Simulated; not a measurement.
# Ti2O4, a composed functional: a self-consistent calculation at fixed positions

Program: an electronic-structure code (development build), plane waves with its own PAW datasets. The cell is strained, with displaced atoms. It was generated, and needn't be a real material.

## Input

Lengths are in Å, energies in eV and positions fractional. Keys for the starting density, mixing and convergence are left out.

```yaml
crystal:
  lattice:
    - [-1.88051167, 1.84881437, 4.71137044]
    - [1.8677712, -1.87335724, 4.71606161]
    - [1.90176237, 1.89460794, -4.72112565]
  atoms:
    - { symbol: Ti, position: [0.01475271, 0.9874486, 0.98674338], spin: 1.0 }
    - { symbol: Ti, position: [0.79461395, 0.24731891, 0.52590363], spin: 1.0 }
    - { symbol: O, position: [0.1533655, 0.18690359, 0.98339121] }
    - { symbol: O, position: [0.90199428, 0.45072736, 0.49006463] }
    - { symbol: O, position: [0.60043257, 0.03877953, 0.47423427] }
    - { symbol: O, position: [0.83371709, 0.86541237, 0.00096955] }
kpoints:
  mp_grid: { grid: [3, 3, 4], shift: [0, 0, 0] }
magnetization:
  spin_polarized: true
scf:
  occupations: { method: fermi_dirac }
hamiltonian:
  pseudopotentials: { kind: paw }
  xc:
    exchange: hjs_pbesol
    correlation: pbesol
    exx: { coeff: 0.181, omega: 0.219 }
basis:
  ecutwfc: 420
```

## Result

The hybrid ran on the mesh above. Its free energy and density were then corrected to a 5×5×7 mesh, by adding the change that a PBEsol run showed between the two meshes.

- Free energy: -7206.3903 eV per cell, -1201.0651 eV per atom (its zero depends on the PAW datasets)
- Valence electrons: 48
- k-points at the start of the run: 19
- Spin: collinear, with every site's spin moment under 0.01 μB

Electrons near each atom are the smooth valence density's integral over a sphere (radii in Å: Ti 1.40, O 0.95). The spheres may overlap, only waves up to 11 Å⁻¹ are summed, and the values aren't ionic charges.

| Atom | Electrons |
|---|---|
| Ti 1 | 14.34 |
| Ti 2 | 13.37 |
| O 3 | 6.05 |
| O 4 | 5.99 |
| O 5 | 5.98 |
| O 6 | 6.16 |

Long-wave Fourier components of the smooth valence density, as its integral over the cell times exp(-iG·r), in electrons:

| h k l | d, Å | Re | Im |
|---|---|---|---|
| 1 1 -1 | 4.714 | 1.26 | 0.37 |
| 1 0 -1 | 3.503 | 11.0 | -15.5 |
| 0 1 0 | 3.497 | 13.3 | -10.9 |
| 0 1 -1 | 3.485 | 11.5 | 9.88 |
| 1 0 0 | 3.473 | 15.4 | 12.8 |
| 0 0 1 | 2.671 | 0.14 | 1.05 |
| 1 -1 0 | 2.641 | 0.52 | 2.81 |
| 2 1 -2 | 2.417 | -2.18 | -1.97 |
| 1 2 -2 | 2.413 | 0.43 | 3.72 |
| 1 2 -1 | 2.410 | -1.25 | 1.09 |
| 2 1 -1 | 2.401 | -3.26 | 2.10 |
| 2 2 -2 | 2.357 | 4.98 | -0.42 |
| 1 1 -2 | 2.329 | 3.68 | 0.97 |
| 1 1 0 | 2.318 | 3.54 | -1.30 |

This state isn't known to be the ground state.
